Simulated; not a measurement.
# Pd2InY, a composed functional: a self-consistent calculation at fixed positions

Program: an electronic-structure code (development build), plane waves with its own PAW datasets. The cell is a known structure type with other elements put in, at an estimated volume. It was generated, and needn't be a real material.

## Input

Lengths are in Å, energies in eV and positions fractional. Keys for the starting density, mixing and convergence are left out.

```yaml
crystal:
  lattice:
    - [0.0, 3.338917, 3.338917]
    - [3.338917, 0.0, 3.338917]
    - [3.338917, 3.338917, 0.0]
  atoms:
    - { symbol: Pd, position: [0.25, 0.25, 0.25], spin: 1.0 }
    - { symbol: Pd, position: [0.75, 0.75, 0.75], spin: 1.0 }
    - { symbol: In, position: [0.0, 0.0, 0.0] }
    - { symbol: "Y", position: [0.5, 0.5, 0.5] }
kpoints:
  mp_grid: { grid: [3, 3, 3], shift: [0, 0, 0] }
magnetization:
  spin_polarized: true
scf:
  occupations: { method: gaussian, width: 0.0126 }
hamiltonian:
  pseudopotentials: { kind: paw }
  xc:
    exchange: pbe
    correlation: pbe
    exx: { coeff: 0.181, omega: 0.248 }
basis:
  ecutwfc: 420
```

## Result

The hybrid ran on the mesh above. Its free energy and density were then corrected to a 5×5×5 mesh, by adding the change that a PBE run showed between the two meshes.

- Free energy: -23403.8676 eV per cell, -5850.9669 eV per atom (its zero depends on the PAW datasets)
- Valence electrons: 60
- Spin: collinear
- Total spin moment of the cell: about -0.2 μB

Electrons near each atom are the smooth valence density's integral over a sphere (radii in Å: Pd 1.40, In 1.40, Y 1.40). The spheres may overlap, only waves up to 11 Å⁻¹ are summed, and the values aren't ionic charges. The spin moments are the program's own, from other spheres that don't overlap.

| Atom | Electrons | Spin moment, μB |
|---|---|---|
| Pd 1 | 17.39 | -0.04 |
| Pd 2 | 17.39 | -0.04 |
| In 3 | 11.56 | 0.00 |
| Y 4 | 8.95 | -0.03 |

Long-wave Fourier components of the smooth valence density, as its integral over the cell times exp(-iG·r), in electrons:

| h k l | d, Å | Re | Im |
|---|---|---|---|
| 1 1 1 | 3.855 | 2.42 | 0.00 |
| 0 0 1 | 3.855 | 2.42 | 0.00 |
| 0 1 0 | 3.855 | 2.42 | 0.00 |
| 1 0 0 | 3.855 | 2.42 | 0.00 |
| 0 1 1 | 3.339 | -11.2 | 0.00 |
| 1 0 1 | 3.339 | -11.2 | 0.00 |
| 1 1 0 | 3.339 | -11.2 | 0.00 |
| 0 1 -1 | 2.361 | 28.1 | 0.00 |
| 1 0 -1 | 2.361 | 28.1 | 0.00 |
| 1 1 2 | 2.361 | 28.1 | 0.00 |
| 1 2 1 | 2.361 | 28.1 | 0.00 |
| 1 -1 0 | 2.361 | 28.1 | 0.00 |
| 2 1 1 | 2.361 | 28.1 | 0.00 |
| 0 1 2 | 2.013 | 1.91 | 0.00 |

This state isn't known to be the ground state.
